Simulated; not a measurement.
# F8Li4Cs4, r2SCAN: a self-consistent calculation at fixed positions

Program: an electronic-structure code (development build), plane waves with its own PAW datasets. The cell is a slab in vacuum. It was generated, and needn't be a real material.

## Input

Lengths are in Å, energies in eV and positions fractional. Keys for the starting density, mixing and convergence are left out.

```yaml
crystal:
  lattice:
    - [8.119723, 0.0, 0.0]
    - [0.080058, 6.477347, 0.0]
    - [0.0, 0.0, 15.11449]
  atoms:
    - { symbol: F, position: [0.752642, 0.558587, 0.198801] }
    - { symbol: F, position: [0.250044, 0.043043, 0.315055] }
    - { symbol: Li, position: [0.628194, 0.527005, 0.101594] }
    - { symbol: Li, position: [0.873496, 0.74597, 0.272858] }
    - { symbol: Li, position: [0.349893, 0.657887, 0.07358] }
    - { symbol: Li, position: [0.143177, 0.879678, 0.247241] }
    - { symbol: Cs, position: [0.926064, 0.850898, 0.033836] }
    - { symbol: Cs, position: [0.573271, 0.053475, 0.201607] }
    - { symbol: Cs, position: [0.068962, 0.351041, 0.13788] }
    - { symbol: Cs, position: [0.430006, 0.557698, 0.322088] }
    - { symbol: F, position: [0.751768, 0.340486, 0.033777] }
    - { symbol: F, position: [0.251432, 0.875157, 0.132069] }
    - { symbol: F, position: [0.581566, 0.776331, 0.046109] }
    - { symbol: F, position: [0.913905, 0.977666, 0.219942] }
    - { symbol: F, position: [0.425602, 0.42576, 0.119093] }
    - { symbol: F, position: [0.083478, 0.644373, 0.298291] }
kpoints:
  mp_grid: { grid: [3, 3, 1], shift: [0.0, 0.5, 0.0] }
magnetization:
  spin_polarized: false
scf:
  occupations: { method: cold, width: 0.1376 }
  lower_state_search: "off"
hamiltonian:
  pseudopotentials: { kind: paw }
  xc: r2scan
basis:
  ecutwfc: 500
```

## Result

- Free energy: -30063.3217 eV per cell, -1878.9576 eV per atom (its zero depends on the PAW datasets)
- Energy extrapolated to zero smearing: -30063.3217 eV per cell
- Valence electrons: 104
- k-points at the start of the run: 5
- Spin: not polarised

Electrons near each atom are the smooth valence density's integral over a sphere (radii in Å: F 0.96, Li 1.40, Cs 1.40). The spheres may overlap, only waves up to 11 Å⁻¹ are summed, and the values aren't ionic charges.

| Atom | Electrons |
|---|---|
| F 1 | 6.73 |
| F 2 | 6.71 |
| Li 3 | 4.51 |
| Li 4 | 3.93 |
| Li 5 | 3.72 |
| Li 6 | 4.46 |
| Cs 7 | 6.68 |
| Cs 8 | 6.69 |
| Cs 9 | 6.69 |
| Cs 10 | 6.67 |
| F 11 | 6.69 |
| F 12 | 6.73 |
| F 13 | 6.72 |
| F 14 | 6.75 |
| F 15 | 6.76 |
| F 16 | 6.74 |

Long-wave Fourier components of the smooth valence density, as its integral over the cell times exp(-iG·r), in electrons:

| h k l | d, Å | Re | Im |
|---|---|---|---|
| 0 0 1 | 15.114 | 39.4 | -72.9 |
| 1 0 0 | 8.119 | -0.06 | 0.35 |
| 0 0 2 | 7.557 | -18.2 | -30.8 |
| 1 0 1 | 7.152 | -8.87 | 11.0 |
| 1 0 -1 | 7.152 | 2.97 | 14.8 |
| 0 1 0 | 6.477 | -2.89 | 16.3 |
| 0 1 1 | 5.954 | 7.94 | 4.06 |
| 0 1 -1 | 5.954 | -14.4 | 3.41 |
| 1 0 2 | 5.532 | 1.15 | 14.7 |
| 1 0 -2 | 5.532 | -16.8 | 5.74 |
| 1 1 0 | 5.094 | 11.8 | -3.58 |
| 0 0 3 | 5.038 | 4.05 | -4.26 |
| 1 -1 0 | 5.033 | 7.07 | -10.0 |
| 0 1 2 | 4.918 | -6.70 | 0.10 |

This state isn't known to be the ground state.
